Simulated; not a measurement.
# Eu2Se2S, r2SCAN: a self-consistent calculation at fixed positions

Program: an electronic-structure code (development build), plane waves with its own PAW datasets. The cell is a crystal's, with a point defect. It was generated, and needn't be a real material.

## Input

Lengths are in Å, energies in eV and positions fractional. Keys for the starting density, mixing and convergence are left out.

```yaml
crystal:
  lattice:
    - [-3.255596, 6.367494, 3.300172]
    - [3.153358, 0.018325, 3.161285]
    - [3.195703, 3.16581, -0.02402]
  atoms:
    - { symbol: Eu, position: [0.000916, 0.01265, 0.989598] }
    - { symbol: Eu, position: [0.505562, 0.504999, 0.000144] }
    - { symbol: Se, position: [0.238322, 0.757876, 0.497364] }
    - { symbol: Se, position: [0.753468, 0.236032, 0.506635] }
    - { symbol: S, position: [0.955838, 0.686727, 0.673715] }
kpoints:
  mp_grid: { grid: [3, 5, 5], shift: [0.5, 0.5, 0.0] }
magnetization:
  spin_polarized: false
scf:
  occupations: { method: fermi_dirac, width: 0.0488 }
  lower_state_search: standard
hamiltonian:
  pseudopotentials: { kind: paw }
  xc: r2scan
basis:
  ecutwfc: 500
```

## Result

- Free energy: -29414.2055 eV per cell, -5882.8411 eV per atom (its zero depends on the PAW datasets)
- Energy extrapolated to zero smearing: -29414.1679 eV per cell
- Valence electrons: 72
- k-points at the start of the run: 38
- Spin: not polarised

Electrons near each atom are the smooth valence density's integral over a sphere (radii in Å: Eu 1.40, Se 1.40, S 1.32). The spheres may overlap, only waves up to 11 Å⁻¹ are summed, and the values aren't ionic charges.

| Atom | Electrons |
|---|---|
| Eu 1 | 14.92 |
| Eu 2 | 14.67 |
| Se 3 | 15.31 |
| Se 4 | 15.08 |
| S 5 | 5.80 |

Long-wave Fourier components of the smooth valence density, as its integral over the cell times exp(-iG·r), in electrons:

| h k l | d, Å | Re | Im |
|---|---|---|---|
| 1 0 0 | 7.486 | 6.54 | 2.06 |
| 0 1 1 | 3.828 | -3.24 | -2.57 |
| 1 0 1 | 3.823 | -4.35 | 3.70 |
| 0 1 0 | 3.818 | 0.34 | 2.79 |
| 2 0 0 | 3.743 | 1.26 | -0.24 |
| 0 0 1 | 3.701 | -3.63 | 4.19 |
| 1 1 1 | 3.665 | -3.44 | -4.99 |
| 1 -1 0 | 3.637 | -2.29 | -2.82 |
| 1 1 0 | 3.207 | 41.3 | 1.78 |
| 1 -1 -1 | 3.199 | 40.6 | 2.17 |
| 2 0 1 | 3.170 | 40.1 | 2.22 |
| 1 0 -1 | 2.971 | -0.90 | -3.06 |
| 2 1 1 | 2.931 | -1.48 | -1.99 |
| 2 -1 0 | 2.907 | -3.08 | -1.73 |

This state isn't known to be the ground state.
